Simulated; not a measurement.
# Ba3MgTa2O9, a composed functional: a self-consistent calculation at fixed positions

Program: an electronic-structure code (development build), plane waves with its own PAW datasets. The cell is strained, with displaced atoms. It was generated, and needn't be a real material.

## Input

Lengths are in Å, energies in eV and positions fractional. Keys for the starting density, mixing and convergence are left out.

```yaml
crystal:
  lattice:
    - [5.519776, 0.089305, -0.011383]
    - [-2.682543, 4.839905, 0.118241]
    - [-0.013986, 0.15967, 6.996775]
  atoms:
    - { symbol: Ba, position: [0.342553, 0.670398, 0.654906] }
    - { symbol: Ba, position: [0.675158, 0.34645, 0.335695] }
    - { symbol: Ba, position: [0.001218, 0.028563, 0.004823] }
    - { symbol: Mg, position: [0.001697, 0.99105, 0.506641] }
    - { symbol: Ta, position: [0.337001, 0.660972, 0.180787] }
    - { symbol: Ta, position: [0.668037, 0.324949, 0.820655] }
    - { symbol: O, position: [0.48154, 0.992911, 0.99934] }
    - { symbol: O, position: [0.005014, 0.514337, 0.002743] }
    - { symbol: O, position: [0.501223, 0.493838, 0.994898] }
    - { symbol: O, position: [0.175172, 0.326552, 0.329213] }
    - { symbol: O, position: [0.651687, 0.816908, 0.313502] }
    - { symbol: O, position: [0.175455, 0.835719, 0.328219] }
    - { symbol: O, position: [0.348285, 0.183963, 0.669131] }
    - { symbol: O, position: [0.821996, 0.668775, 0.670492] }
    - { symbol: O, position: [0.827795, 0.181782, 0.6695] }
kpoints:
  mp_grid: { grid: [4, 4, 3], shift: [0.0, 0.0, 0.0] }
magnetization:
  spin_polarized: false
scf:
  occupations: { method: fermi_dirac, width: 0.0108 }
  lower_state_search: "off"
hamiltonian:
  pseudopotentials: { kind: paw }
  xc:
    exchange: { pbe: { weight: 1.0, kappa: 1.065, mu: 0.2623 } }
    correlation: lda
basis:
  ecutwfc: 420
```

## Result

- Free energy: -45534.8443 eV per cell, -3035.6563 eV per atom (its zero depends on the PAW datasets)
- Energy extrapolated to zero smearing: -45534.8443 eV per cell
- Valence electrons: 120
- k-points at the start of the run: 26
- Spin: not polarised

Electrons near each atom are the smooth valence density's integral over a sphere (radii in Å: Ba 1.40, Mg 1.40, Ta 1.40, O 0.95). The spheres may overlap, only waves up to 11 Å⁻¹ are summed, and the values aren't ionic charges.

| Atom | Electrons |
|---|---|
| Ba 1 | 7.50 |
| Ba 2 | 7.50 |
| Ba 3 | 7.51 |
| Mg 4 | 9.94 |
| Ta 5 | 12.38 |
| Ta 6 | 12.34 |
| O 7 | 5.88 |
| O 8 | 5.84 |
| O 9 | 5.86 |
| O 10 | 5.88 |
| O 11 | 5.92 |
| O 12 | 5.86 |
| O 13 | 5.87 |
| O 14 | 5.87 |
| O 15 | 5.92 |

Long-wave Fourier components of the smooth valence density, as its integral over the cell times exp(-iG·r), in electrons:

| h k l | d, Å | Re | Im |
|---|---|---|---|
| 0 0 1 | 6.991 | 0.91 | -0.36 |
| 0 1 0 | 4.879 | -2.54 | -0.54 |
| 1 0 0 | 4.870 | -3.05 | -0.47 |
| 1 -1 0 | 4.738 | -0.52 | -0.28 |
| 0 1 1 | 4.090 | 4.06 | -0.32 |
| 1 0 1 | 4.031 | -24.7 | -0.23 |
| 1 -1 -1 | 3.972 | -24.6 | 1.69 |
| 1 0 -1 | 3.962 | 3.65 | -0.01 |
| 0 1 -1 | 3.917 | -24.4 | -1.26 |
| 1 -1 1 | 3.874 | 2.09 | 0.31 |
| 0 0 2 | 3.496 | -3.40 | -1.62 |
| 0 1 2 | 2.905 | 15.8 | -0.58 |
| 1 0 2 | 2.865 | 4.42 | -2.09 |
| 1 -1 -2 | 2.849 | 0.84 | -0.34 |

This state isn't known to be the ground state.
